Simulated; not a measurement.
# F11NaZr2Ag, a composed functional: a self-consistent calculation at fixed positions

Program: an electronic-structure code (development build), plane waves with its own PAW datasets. The cell is strained, with displaced atoms. It was generated, and needn't be a real material.

## Input

Lengths are in Å, energies in eV and positions fractional. Keys for the starting density, mixing and convergence are left out.

```yaml
crystal:
  lattice:
    - [7.813679, 0.020726, 0.018976]
    - [-0.642486, 5.764563, 0.049798]
    - [-2.138938, -1.878229, 5.160044]
  atoms:
    - { symbol: F, position: [0.349651, 0.7344, 0.587148] }
    - { symbol: F, position: [0.673854, 0.321359, 0.42629] }
    - { symbol: F, position: [0.009883, 0.338076, 0.335486] }
    - { symbol: F, position: [0.003426, 0.649593, 0.66117] }
    - { symbol: Na, position: [0.989505, 0.012446, 0.988003] }
    - { symbol: F, position: [0.514922, 0.544389, 0.02653] }
    - { symbol: F, position: [0.306625, 0.195651, 0.514314] }
    - { symbol: F, position: [0.688106, 0.747834, 0.495589] }
    - { symbol: Zr, position: [0.254523, 0.51268, 0.761538] }
    - { symbol: Zr, position: [0.774004, 0.505693, 0.261944] }
    - { symbol: F, position: [0.116368, 0.252454, 0.874779] }
    - { symbol: F, position: [0.872404, 0.725169, 0.131091] }
    - { symbol: F, position: [0.712739, 0.205214, 0.985863] }
    - { symbol: F, position: [0.298392, 0.803841, 0.070864] }
    - { symbol: Ag, position: [0.504729, 0.026528, 0.508296] }
kpoints:
  mp_grid: { grid: [3, 4, 4], shift: [0.5, 0.5, 0.5] }
magnetization:
  spin_polarized: false
scf:
  occupations: { method: fermi_dirac }
  lower_state_search: "off"
hamiltonian:
  pseudopotentials: { kind: paw }
  xc: { exchange: r2scan, correlation: pbe }
basis:
  ecutwfc: 500
```

## Result

- Free energy: -26405.2531 eV per cell, -1760.3502 eV per atom (its zero depends on the PAW datasets)
- Energy extrapolated to zero smearing: -26405.1853 eV per cell
- Valence electrons: 129
- k-points at the start of the run: 24
- Spin: not polarised

Electrons near each atom are the smooth valence density's integral over a sphere (radii in Å: F 0.96, Na 1.40, Zr 1.40, Ag 1.40). The spheres may overlap, only waves up to 11 Å⁻¹ are summed, and the values aren't ionic charges.

| Atom | Electrons |
|---|---|
| F 1 | 6.74 |
| F 2 | 6.81 |
| F 3 | 6.78 |
| F 4 | 6.79 |
| Na 5 | 8.40 |
| F 6 | 6.84 |
| F 7 | 6.77 |
| F 8 | 6.76 |
| Zr 9 | 9.98 |
| Zr 10 | 10.80 |
| F 11 | 6.75 |
| F 12 | 6.82 |
| F 13 | 6.81 |
| F 14 | 6.77 |
| Ag 15 | 17.85 |

Long-wave Fourier components of the smooth valence density, as its integral over the cell times exp(-iG·r), in electrons:

| h k l | d, Å | Re | Im |
|---|---|---|---|
| 1 0 0 | 7.092 | -6.72 | 2.00 |
| 0 1 0 | 5.439 | -6.07 | 0.05 |
| 1 0 -1 | 5.352 | -2.10 | 0.55 |
| 0 0 1 | 5.182 | -11.6 | -1.34 |
| 1 -1 0 | 4.889 | -12.7 | -2.14 |
| 0 1 -1 | 4.590 | -4.20 | -1.05 |
| 1 1 -1 | 4.189 | 55.5 | -0.26 |
| 1 1 0 | 3.906 | -8.13 | -6.40 |
| 2 0 -1 | 3.718 | -9.33 | -1.42 |
| 1 -1 1 | 3.588 | 5.44 | 7.72 |
| 1 0 1 | 3.550 | 43.2 | -0.44 |
| 2 0 0 | 3.546 | 1.59 | 1.57 |
| 1 -1 -1 | 3.526 | 35.7 | 6.98 |
| 2 -1 0 | 3.340 | 37.5 | 3.12 |

This state isn't known to be the ground state.
